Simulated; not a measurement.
# AgGa3, HSE06: a self-consistent calculation at fixed positions

Program: an electronic-structure code (development build), plane waves with its own PAW datasets. The cell is a known structure type with other elements put in, then strained and with its atoms displaced. It was generated, and needn't be a real material.

## Input

Lengths are in Å, energies in eV and positions fractional. Keys for the starting density, mixing and convergence are left out.

```yaml
crystal:
  lattice:
    - [3.721529, 2.16431, 1.24483]
    - [-3.721994, 1.945707, 1.556411]
    - [-0.189547, -4.156493, 1.466634]
  atoms:
    - { symbol: Ag, position: [0.928575, 0.994413, 0.006462] }
    - { symbol: Ga, position: [0.573636, 0.101307, 0.629215] }
    - { symbol: Ga, position: [0.499452, 0.470859, 0.971998] }
    - { symbol: Ga, position: [0.979075, 0.47803, 0.477387] }
kpoints:
  mp_grid: { grid: [3, 3, 3], shift: [0, 0, 0] }
magnetization:
  spin_polarized: false
scf:
  occupations: { method: fermi_dirac, width: 0.0142 }
hamiltonian:
  pseudopotentials: { kind: paw }
  xc: hse06
basis:
  ecutwfc: 420
```

## Result

The hybrid ran on the mesh above. Its free energy and density were then corrected to a 5×5×5 mesh, by adding the change that a PBE run showed between the two meshes.

- Free energy: -18940.6353 eV per cell, -4735.1588 eV per atom (its zero depends on the PAW datasets)
- Valence electrons: 58
- k-points at the start of the run: 14
- Spin: not polarised

Electrons near each atom are the smooth valence density's integral over a sphere (radii in Å: Ag 1.40, Ga 1.40). The spheres may overlap, only waves up to 11 Å⁻¹ are summed, and the values aren't ionic charges.

| Atom | Electrons |
|---|---|
| Ag 1 | 18.58 |
| Ga 2 | 12.74 |
| Ga 3 | 12.51 |
| Ga 4 | 12.29 |

Long-wave Fourier components of the smooth valence density, as its integral over the cell times exp(-iG·r), in electrons:

| h k l | d, Å | Re | Im |
|---|---|---|---|
| 1 -1 0 | 3.706 | 3.06 | 2.30 |
| 1 0 -1 | 3.704 | 2.15 | 12.0 |
| 0 1 0 | 3.617 | 2.51 | -8.65 |
| 0 0 1 | 3.538 | 7.14 | 6.95 |
| 0 1 -1 | 3.525 | 4.25 | -0.78 |
| 1 0 0 | 3.436 | 3.60 | 11.6 |
| 1 -1 -1 | 2.704 | 31.5 | 7.99 |
| 1 1 -1 | 2.486 | 33.1 | 4.20 |
| 1 -1 1 | 2.436 | 32.0 | 0.18 |
| 2 -1 -1 | 2.178 | -0.17 | 6.15 |
| 1 -2 0 | 2.163 | 3.95 | -0.31 |
| 1 0 -2 | 2.128 | 5.32 | -0.66 |
| 0 1 1 | 2.076 | 8.12 | 6.52 |
| 1 -2 1 | 2.068 | 1.26 | 4.33 |

This state isn't known to be the ground state.
